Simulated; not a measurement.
# Pb6Yb2, a composed functional: a self-consistent calculation at fixed positions

Program: an electronic-structure code (development build), plane waves with its own PAW datasets. The cell is strained, with displaced atoms. It was generated, and needn't be a real material.

## Input

Lengths are in Å, energies in eV and positions fractional. Keys for the starting density, mixing and convergence are left out.

```yaml
crystal:
  lattice:
    - [9.51065, -0.290567, 0.056695]
    - [-0.145284, 4.942986, -0.103878]
    - [0.028347, -0.103878, 4.863462]
  atoms:
    - { symbol: Pb, position: [0.010056, 0.559623, 0.456185] }
    - { symbol: Pb, position: [0.489762, 0.469707, 0.4384] }
    - { symbol: Pb, position: [0.276921, 0.059212, 0.501992] }
    - { symbol: Pb, position: [0.76859, 0.961583, 0.492397] }
    - { symbol: Pb, position: [0.240766, 0.51355, 0.001051] }
    - { symbol: Pb, position: [0.745211, 0.48128, 0.955578] }
    - { symbol: Yb, position: [0.972467, 0.994933, 0.967077] }
    - { symbol: Yb, position: [0.475375, 0.937125, 0.020397] }
kpoints:
  mp_grid: { grid: [2, 4, 4], shift: [0.0, 0.5, 0.5] }
magnetization:
  spin_polarized: false
scf:
  occupations: { method: fermi_dirac }
  lower_state_search: "off"
hamiltonian:
  pseudopotentials: { kind: paw }
  xc: { exchange: slater, correlation: pbe }
basis:
  ecutwfc: 420
```

## Result

- Free energy: -95992.8240 eV per cell, -11999.1030 eV per atom (its zero depends on the PAW datasets)
- Energy extrapolated to zero smearing: -95992.7225 eV per cell
- Valence electrons: 132
- k-points at the start of the run: 16
- Spin: not polarised

Electrons near each atom are the smooth valence density's integral over a sphere (radii in Å: Pb 1.40, Yb 1.40). The spheres may overlap, only waves up to 11 Å⁻¹ are summed, and the values aren't ionic charges.

| Atom | Electrons |
|---|---|
| Pb 1 | 12.03 |
| Pb 2 | 12.09 |
| Pb 3 | 12.09 |
| Pb 4 | 12.05 |
| Pb 5 | 12.06 |
| Pb 6 | 12.00 |
| Yb 7 | 22.03 |
| Yb 8 | 22.05 |

Long-wave Fourier components of the smooth valence density, as its integral over the cell times exp(-iG·r), in electrons:

| h k l | d, Å | Re | Im |
|---|---|---|---|
| 1 0 0 | 9.498 | -0.38 | -1.12 |
| 0 1 0 | 4.933 | 17.5 | 8.72 |
| 0 0 1 | 4.860 | 19.2 | -2.90 |
| 2 0 0 | 4.749 | 17.6 | 17.1 |
| 1 -1 0 | 4.488 | 4.07 | 2.57 |
| 1 0 1 | 4.344 | -3.59 | 8.41 |
| 1 0 -1 | 4.309 | 3.84 | -6.25 |
| 1 1 0 | 4.275 | -1.52 | 1.99 |
| 0 1 -1 | 3.537 | 14.6 | 2.39 |
| 2 -1 0 | 3.528 | 18.5 | 7.34 |
| 2 0 1 | 3.413 | 16.4 | -1.15 |
| 0 1 1 | 3.392 | 17.3 | 10.8 |
| 2 0 -1 | 3.380 | 16.8 | 11.1 |
| 1 -1 1 | 3.370 | -4.65 | 15.1 |

This state isn't known to be the ground state.
